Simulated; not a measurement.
# Fe4Ge4, r2SCAN: a self-consistent calculation at fixed positions

Program: an electronic-structure code (development build), plane waves with its own PAW datasets. The cell is a known structure type with other elements put in, then strained and with its atoms displaced. It was generated, and needn't be a real material.

## Input

Lengths are in Å, energies in eV and positions fractional. Keys for the starting density, mixing and convergence are left out.

```yaml
crystal:
  lattice:
    - [6.496694, -0.052123, 0.013646]
    - [-0.02793, 3.479039, 0.025079]
    - [0.010069, 0.034533, 4.819394]
  atoms:
    - { symbol: Fe, position: [0.171489, 0.234348, 0.110241] }
    - { symbol: Fe, position: [0.336012, 0.739691, 0.607951] }
    - { symbol: Fe, position: [0.652483, 0.23858, 0.37853] }
    - { symbol: Fe, position: [0.836927, 0.753525, 0.944402] }
    - { symbol: Ge, position: [0.023223, 0.25793, 0.615392] }
    - { symbol: Ge, position: [0.477687, 0.756259, 0.119154] }
    - { symbol: Ge, position: [0.510479, 0.273658, 0.874379] }
    - { symbol: Ge, position: [0.948834, 0.764354, 0.392837] }
kpoints:
  mp_grid: { grid: [3, 5, 4], shift: [0.5, 0.0, 0.0] }
magnetization:
  spin_polarized: false
scf:
  occupations: { method: fermi_dirac }
  lower_state_search: "off"
hamiltonian:
  pseudopotentials: { kind: paw }
  xc: r2scan
basis:
  ecutwfc: 500
```

## Result

- Free energy: -35145.2861 eV per cell, -4393.1608 eV per atom (its zero depends on the PAW datasets)
- Energy extrapolated to zero smearing: -35145.1416 eV per cell
- Valence electrons: 120
- k-points at the start of the run: 31
- Spin: not polarised

Electrons near each atom are the smooth valence density's integral over a sphere (radii in Å: Fe 1.40, Ge 1.40). The spheres may overlap, only waves up to 11 Å⁻¹ are summed, and the values aren't ionic charges.

| Atom | Electrons |
|---|---|
| Fe 1 | 15.70 |
| Fe 2 | 15.73 |
| Fe 3 | 15.83 |
| Fe 4 | 15.69 |
| Ge 5 | 13.82 |
| Ge 6 | 13.97 |
| Ge 7 | 13.91 |
| Ge 8 | 13.94 |

Long-wave Fourier components of the smooth valence density, as its integral over the cell times exp(-iG·r), in electrons:

| h k l | d, Å | Re | Im |
|---|---|---|---|
| 1 0 0 | 6.496 | -2.07 | 0.26 |
| 0 0 1 | 4.819 | 1.81 | -4.24 |
| 1 0 1 | 3.878 | -5.27 | 0.16 |
| 1 0 -1 | 3.862 | -15.1 | 0.83 |
| 0 1 0 | 3.478 | 0.87 | 0.15 |
| 2 0 0 | 3.248 | 15.8 | 4.59 |
| 1 -1 0 | 3.087 | 5.25 | -0.05 |
| 1 1 0 | 3.046 | -1.17 | 1.56 |
| 0 1 1 | 2.840 | -0.38 | -2.37 |
| 0 1 -1 | 2.801 | 0.46 | 5.05 |
| 2 0 1 | 2.699 | -16.4 | 3.84 |
| 2 0 -1 | 2.688 | 12.1 | -2.45 |
| 1 -1 -1 | 2.612 | 27.1 | -0.37 |
| 1 1 1 | 2.592 | -22.2 | 2.80 |

This state isn't known to be the ground state.
